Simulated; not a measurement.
# K2YbCl6, PBE: a self-consistent calculation at fixed positions

Program: an electronic-structure code (development build), plane waves with its own PAW datasets. The cell is a known structure type with other elements put in, then strained and with its atoms displaced. It was generated, and needn't be a real material.

## Input

Lengths are in Å, energies in eV and positions fractional. Keys for the starting density, mixing and convergence are left out.

```yaml
crystal:
  lattice:
    - [-0.011721, 5.031328, 5.005376]
    - [4.964356, 0.025205, 4.96845]
    - [5.005197, 5.035243, -0.015636]
  atoms:
    - { symbol: K, position: [0.281508, 0.221333, 0.2293] }
    - { symbol: K, position: [0.775331, 0.73525, 0.792032] }
    - { symbol: Yb, position: [0.96998, 0.0024, 0.046444] }
    - { symbol: Cl, position: [0.766906, 0.237096, 0.261623] }
    - { symbol: Cl, position: [0.243396, 0.725917, 0.297502] }
    - { symbol: Cl, position: [0.226931, 0.791368, 0.758039] }
    - { symbol: Cl, position: [0.754589, 0.251129, 0.764464] }
    - { symbol: Cl, position: [0.235886, 0.310331, 0.71362] }
    - { symbol: Cl, position: [0.731006, 0.731023, 0.279615] }
kpoints:
  mp_grid: { grid: [3, 3, 3], shift: [0.5, 0.0, 0.5] }
magnetization:
  spin_polarized: false
scf:
  occupations: { method: fermi_dirac }
  lower_state_search: "off"
hamiltonian:
  pseudopotentials: { kind: paw }
  xc: pbe
basis:
  ecutwfc: 420
```

## Result

- Free energy: -23361.5743 eV per cell, -2595.7305 eV per atom (its zero depends on the PAW datasets)
- Energy extrapolated to zero smearing: -23361.3709 eV per cell
- Valence electrons: 84
- k-points at the start of the run: 14
- Spin: not polarised

Electrons near each atom are the smooth valence density's integral over a sphere (radii in Å: K 1.40, Yb 1.40, Cl 1.28). The spheres may overlap, only waves up to 11 Å⁻¹ are summed, and the values aren't ionic charges.

| Atom | Electrons |
|---|---|
| K 1 | 7.79 |
| K 2 | 7.79 |
| Yb 3 | 22.24 |
| Cl 4 | 6.32 |
| Cl 5 | 6.16 |
| Cl 6 | 6.19 |
| Cl 7 | 6.20 |
| Cl 8 | 6.11 |
| Cl 9 | 6.20 |

Long-wave Fourier components of the smooth valence density, as its integral over the cell times exp(-iG·r), in electrons:

| h k l | d, Å | Re | Im |
|---|---|---|---|
| 0 0 1 | 5.799 | 19.3 | -6.01 |
| 1 0 0 | 5.793 | 22.1 | 4.04 |
| 1 1 1 | 5.775 | 17.5 | -2.13 |
| 0 1 0 | 5.736 | 19.8 | -0.08 |
| 1 0 1 | 5.021 | 17.9 | 4.23 |
| 1 1 0 | 4.995 | 17.4 | 4.47 |
| 0 1 1 | 4.990 | 17.1 | -7.99 |
| 1 1 2 | 3.550 | 18.5 | -4.53 |
| 1 0 -1 | 3.549 | 18.4 | 7.35 |
| 2 1 1 | 3.549 | 20.0 | -2.83 |
| 0 1 -1 | 3.533 | 20.7 | 5.90 |
| 1 -1 0 | 3.529 | 19.7 | 1.66 |
| 1 2 1 | 3.512 | 20.8 | 0.49 |
| 2 1 2 | 3.030 | 20.3 | -4.85 |

This state isn't known to be the ground state.
